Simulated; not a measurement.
# SBeO4, PBE: a self-consistent calculation at fixed positions

Program: an electronic-structure code (development build), plane waves with its own PAW datasets. The cell is strained, with displaced atoms. It was generated, and needn't be a real material.

## Input

Lengths are in Å, energies in eV and positions fractional. Keys for the starting density, mixing and convergence are left out.

```yaml
crystal:
  lattice:
    - [0.114472, 4.61882, -0.003066]
    - [4.494334, 0.114472, 0.040052]
    - [2.273628, 2.369002, -3.440252]
  atoms:
    - { symbol: S, position: [0.026234, 0.998008, 0.963587] }
    - { symbol: Be, position: [0.730009, 0.238804, 0.534555] }
    - { symbol: O, position: [0.399876, 0.989083, 0.778361] }
    - { symbol: O, position: [0.969564, 0.115721, 0.268788] }
    - { symbol: O, position: [0.875393, 0.261218, 0.734415] }
    - { symbol: O, position: [0.729082, 0.602023, 0.297478] }
kpoints:
  mp_grid: { grid: [5, 5, 5], shift: [0.0, 0.5, 0.0] }
magnetization:
  spin_polarized: false
scf:
  occupations: { method: fermi_dirac, width: 0.0876 }
  lower_state_search: "off"
hamiltonian:
  pseudopotentials: { kind: paw }
  xc: pbe
basis:
  ecutwfc: 420
```

## Result

- Free energy: -3262.2375 eV per cell, -543.7062 eV per atom (its zero depends on the PAW datasets)
- Energy extrapolated to zero smearing: -3262.2375 eV per cell
- Valence electrons: 32
- k-points at the start of the run: 63
- Spin: not polarised

Electrons near each atom are the smooth valence density's integral over a sphere (radii in Å: S 1.32, Be 1.31, O 0.95). The spheres may overlap, only waves up to 11 Å⁻¹ are summed, and the values aren't ionic charges.

| Atom | Electrons |
|---|---|
| S 1 | 7.93 |
| Be 2 | 7.14 |
| O 3 | 6.00 |
| O 4 | 5.82 |
| O 5 | 5.88 |
| O 6 | 5.79 |

Long-wave Fourier components of the smooth valence density, as the integral over the cell of the density times exp(-iG·r), in electrons:

| h k l | d, Å | Re | Im |
|---|---|---|---|
| 1 0 1 | 3.842 | 6.65 | -7.84 |
| 1 0 0 | 3.835 | 6.77 | 6.88 |
| 0 1 0 | 3.797 | 7.45 | -5.75 |
| 0 1 1 | 3.736 | 8.76 | 6.11 |
| 0 0 1 | 3.458 | 0.38 | 0.72 |
| 1 1 1 | 3.302 | 1.31 | -0.85 |
| 1 -1 0 | 3.140 | 0.42 | 0.54 |
| 1 1 0 | 2.402 | 2.55 | -10.7 |
| 1 1 2 | 2.374 | 2.69 | 8.16 |
| 1 -1 1 | 2.341 | 0.16 | -10.6 |
| 1 -1 -1 | 2.309 | 0.19 | 9.71 |
| 2 0 1 | 2.307 | -4.27 | 1.38 |
| 0 2 1 | 2.245 | -5.53 | 0.31 |
| 0 1 -1 | 2.066 | -0.85 | -3.09 |

This state isn't known to be the ground state.
